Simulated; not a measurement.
# Cs2YCl6Na, PBE: a self-consistent calculation at fixed positions

Program: an electronic-structure code (development build), plane waves with its own PAW datasets. The cell is disordered. It was generated, and needn't be a real material.

## Input

Lengths are in Å, energies in eV and positions fractional. Keys for the starting density, mixing and convergence are left out.

```yaml
crystal:
  lattice:
    - [7.434537, -0.001097, -0.51968]
    - [-0.103472, 4.920121, -1.472833]
    - [0.094728, 4.58699, 7.773492]
  atoms:
    - { symbol: Cs, position: [0.341682, 0.086954, 0.164027] }
    - { symbol: Cs, position: [0.220382, 0.426913, 0.546037] }
    - { symbol: "Y", position: [0.963761, 0.816454, 0.809189] }
    - { symbol: Cl, position: [0.604423, 0.566344, 0.737142] }
    - { symbol: Cl, position: [0.591273, 0.063539, 0.836895] }
    - { symbol: Cl, position: [0.365115, 0.691503, 0.898553] }
    - { symbol: Cl, position: [0.654707, 0.17899, 0.551509] }
    - { symbol: Cl, position: [0.913276, 0.007414, 0.427796] }
    - { symbol: Cl, position: [0.64532, 0.640023, 0.072587] }
    - { symbol: Na, position: [0.837018, 0.134036, 0.089876] }
kpoints:
  mp_grid: { grid: [3, 4, 2], shift: [0.0, 0.0, 0.0] }
magnetization:
  spin_polarized: false
scf:
  occupations: { method: fermi_dirac }
  lower_state_search: "off"
hamiltonian:
  pseudopotentials: { kind: paw }
  xc: pbe
basis:
  ecutwfc: 420
```

## Result

- Free energy: -23159.7718 eV per cell, -2315.9772 eV per atom (its zero depends on the PAW datasets)
- Energy extrapolated to zero smearing: -23159.6715 eV per cell
- Valence electrons: 80
- k-points at the start of the run: 14
- Spin: not polarised

Electrons near each atom are the smooth valence density's integral over a sphere (radii in Å: Cs 1.40, Y 1.40, Cl 1.28, Na 1.40). The spheres may overlap, only waves up to 11 Å⁻¹ are summed, and the values aren't ionic charges.

| Atom | Electrons |
|---|---|
| Cs 1 | 6.68 |
| Cs 2 | 6.68 |
| Y 3 | 8.56 |
| Cl 4 | 6.18 |
| Cl 5 | 6.19 |
| Cl 6 | 6.22 |
| Cl 7 | 6.17 |
| Cl 8 | 6.17 |
| Cl 9 | 6.22 |
| Na 10 | 8.20 |

Long-wave Fourier components of the smooth valence density, as its integral over the cell times exp(-iG·r), in electrons:

| h k l | d, Å | Re | Im |
|---|---|---|---|
| 0 0 1 | 8.752 | 9.12 | 12.4 |
| 1 0 0 | 7.443 | -5.84 | 12.3 |
| 1 0 -1 | 5.819 | -3.73 | 8.34 |
| 1 0 1 | 5.532 | -8.68 | -0.11 |
| 0 1 0 | 4.987 | 10.4 | 0.00 |
| 0 1 1 | 4.864 | -7.51 | 2.59 |
| 0 0 2 | 4.376 | 4.55 | -3.56 |
| 1 1 0 | 4.166 | 11.2 | 9.56 |
| 1 -1 0 | 4.120 | 5.02 | 7.15 |
| 1 -1 -1 | 4.103 | -3.53 | 0.20 |
| 1 1 1 | 4.041 | -6.81 | -8.11 |
| 0 1 -1 | 3.945 | 13.4 | 14.7 |
| 1 0 -2 | 3.860 | -2.04 | -2.72 |
| 0 1 2 | 3.768 | -13.9 | -4.31 |

This state isn't known to be the ground state.
